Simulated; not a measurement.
# Ba2FeVO6, PBE: a self-consistent calculation at fixed positions

Program: an electronic-structure code (development build), plane waves with its own PAW datasets. The cell is a known structure type with other elements put in, at an estimated volume. It was generated, and needn't be a real material.

## Input

Lengths are in Å, energies in eV and positions fractional. Keys for the starting density, mixing and convergence are left out.

```yaml
crystal:
  lattice:
    - [0.0, 3.995803, 3.995803]
    - [3.995803, 0.0, 3.995803]
    - [3.995803, 3.995803, 0.0]
  atoms:
    - { symbol: Ba, position: [0.25, 0.25, 0.25] }
    - { symbol: Ba, position: [0.75, 0.75, 0.75] }
    - { symbol: Fe, position: [0.5, 0.5, 0.5] }
    - { symbol: V, position: [0.0, 0.0, 0.0] }
    - { symbol: O, position: [0.7568, 0.2432, 0.2432] }
    - { symbol: O, position: [0.2432, 0.7568, 0.2432] }
    - { symbol: O, position: [0.2432, 0.7568, 0.7568] }
    - { symbol: O, position: [0.7568, 0.2432, 0.7568] }
    - { symbol: O, position: [0.2432, 0.2432, 0.7568] }
    - { symbol: O, position: [0.7568, 0.7568, 0.2432] }
kpoints:
  mp_grid: { grid: [4, 4, 4], shift: [0.0, 0.0, 0.0] }
magnetization:
  spin_polarized: false
scf:
  occupations: { method: fermi_dirac }
  lower_state_search: "off"
hamiltonian:
  pseudopotentials: { kind: paw }
  xc: pbe
basis:
  ecutwfc: 420
```

## Result

- Free energy: -22704.1800 eV per cell, -2270.4180 eV per atom (its zero depends on the PAW datasets)
- Energy extrapolated to zero smearing: -22704.0750 eV per cell
- Valence electrons: 85
- k-points at the start of the run: 8
- Spin: not polarised

Electrons near each atom are the smooth valence density's integral over a sphere (radii in Å: Ba 1.40, Fe 1.40, V 1.40, O 0.95). The spheres may overlap, only waves up to 11 Å⁻¹ are summed, and the values aren't ionic charges.

| Atom | Electrons |
|---|---|
| Ba 1 | 7.43 |
| Ba 2 | 7.43 |
| Fe 3 | 15.83 |
| V 4 | 13.19 |
| O 5 | 5.64 |
| O 6 | 5.64 |
| O 7 | 5.64 |
| O 8 | 5.64 |
| O 9 | 5.64 |
| O 10 | 5.64 |

Long-wave Fourier components of the smooth valence density, as its integral over the cell times exp(-iG·r), in electrons:

| h k l | d, Å | Re | Im |
|---|---|---|---|
| 0 0 1 | 4.614 | -1.81 | 0.00 |
| 0 1 0 | 4.614 | -1.81 | 0.00 |
| 1 0 0 | 4.614 | -1.81 | 0.00 |
| 1 1 1 | 4.614 | -1.81 | 0.00 |
| 0 1 1 | 3.996 | 22.3 | 0.00 |
| 1 0 1 | 3.996 | 22.3 | 0.00 |
| 1 1 0 | 3.996 | 22.3 | 0.00 |
| 1 1 2 | 2.825 | 16.2 | 0.00 |
| 1 2 1 | 2.825 | 16.2 | 0.00 |
| 1 -1 0 | 2.825 | 16.2 | 0.00 |
| 2 1 1 | 2.825 | 16.2 | 0.00 |
| 0 1 -1 | 2.825 | 16.2 | 0.00 |
| 1 0 -1 | 2.825 | 16.2 | 0.00 |
| 0 2 1 | 2.410 | -3.33 | 0.00 |

This state isn't known to be the ground state.
